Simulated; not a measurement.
# Nd3Ge4Li4, PBE: a self-consistent calculation at fixed positions

Program: an electronic-structure code (development build), plane waves with its own PAW datasets. The cell is strained, with displaced atoms. It was generated, and needn't be a real material.

## Input

Lengths are in Å, energies in eV and positions fractional. Keys for the starting density, mixing and convergence are left out.

```yaml
crystal:
  lattice:
    - [0.068306, 6.617331, -0.064909]
    - [4.357173, 0.044316, 0.001051]
    - [2.210995, 3.400739, -7.375933]
  atoms:
    - { symbol: Nd, position: [0.983989, 0.994148, 0.013612] }
    - { symbol: Nd, position: [0.355023, 0.862393, 0.265362] }
    - { symbol: Nd, position: [0.633267, 0.10975, 0.738065] }
    - { symbol: Ge, position: [0.691535, 0.4992, 0.995805] }
    - { symbol: Ge, position: [0.310808, 0.503829, 0.998156] }
    - { symbol: Ge, position: [0.212754, 0.189819, 0.576322] }
    - { symbol: Ge, position: [0.794595, 0.780494, 0.424949] }
    - { symbol: Li, position: [0.635104, 0.328779, 0.346869] }
    - { symbol: Li, position: [0.028971, 0.319912, 0.347553] }
    - { symbol: Li, position: [0.363474, 0.673968, 0.656098] }
    - { symbol: Li, position: [0.966164, 0.684581, 0.658722] }
kpoints:
  mp_grid: { grid: [3, 4, 3], shift: [0.5, 0.5, 0.0] }
magnetization:
  spin_polarized: false
scf:
  occupations: { method: fermi_dirac }
  lower_state_search: "off"
hamiltonian:
  pseudopotentials: { kind: paw }
  xc: pbe
basis:
  ecutwfc: 420
```

## Result

- Free energy: -39993.5912 eV per cell, -3635.7810 eV per atom (its zero depends on the PAW datasets)
- Energy extrapolated to zero smearing: -39992.6817 eV per cell
- Valence electrons: 110
- k-points at the start of the run: 18
- Spin: not polarised

Electrons near each atom are the smooth valence density's integral over a sphere (radii in Å: Nd 1.40, Ge 1.40, Li 1.40). The spheres may overlap, only waves up to 11 Å⁻¹ are summed, and the values aren't ionic charges.

| Atom | Electrons |
|---|---|
| Nd 1 | 11.52 |
| Nd 2 | 11.57 |
| Nd 3 | 11.57 |
| Ge 4 | 13.10 |
| Ge 5 | 13.08 |
| Ge 6 | 12.98 |
| Ge 7 | 13.01 |
| Li 8 | 2.99 |
| Li 9 | 3.07 |
| Li 10 | 3.00 |
| Li 11 | 3.07 |

Long-wave Fourier components of the smooth valence density, as its integral over the cell times exp(-iG·r), in electrons:

| h k l | d, Å | Re | Im |
|---|---|---|---|
| 0 0 1 | 7.343 | 6.74 | -0.33 |
| 1 0 1 | 6.076 | -7.19 | -0.51 |
| 1 0 0 | 5.989 | -4.34 | 0.58 |
| 0 1 0 | 4.178 | 1.71 | 2.34 |
| 0 1 1 | 4.176 | -2.26 | 0.74 |
| 1 0 2 | 3.972 | -3.64 | -0.18 |
| 1 0 -1 | 3.899 | -3.09 | 2.71 |
| 1 1 1 | 3.673 | 18.9 | 0.07 |
| 0 0 2 | 3.671 | 23.0 | -0.23 |
| 1 -1 0 | 3.605 | 18.5 | -1.21 |
| 2 0 1 | 3.308 | 21.1 | 0.63 |
| 1 1 2 | 3.298 | -0.57 | -1.23 |
| 1 1 0 | 3.272 | 0.09 | -0.25 |
| 0 1 -1 | 3.256 | -30.0 | -0.95 |

This state isn't known to be the ground state.
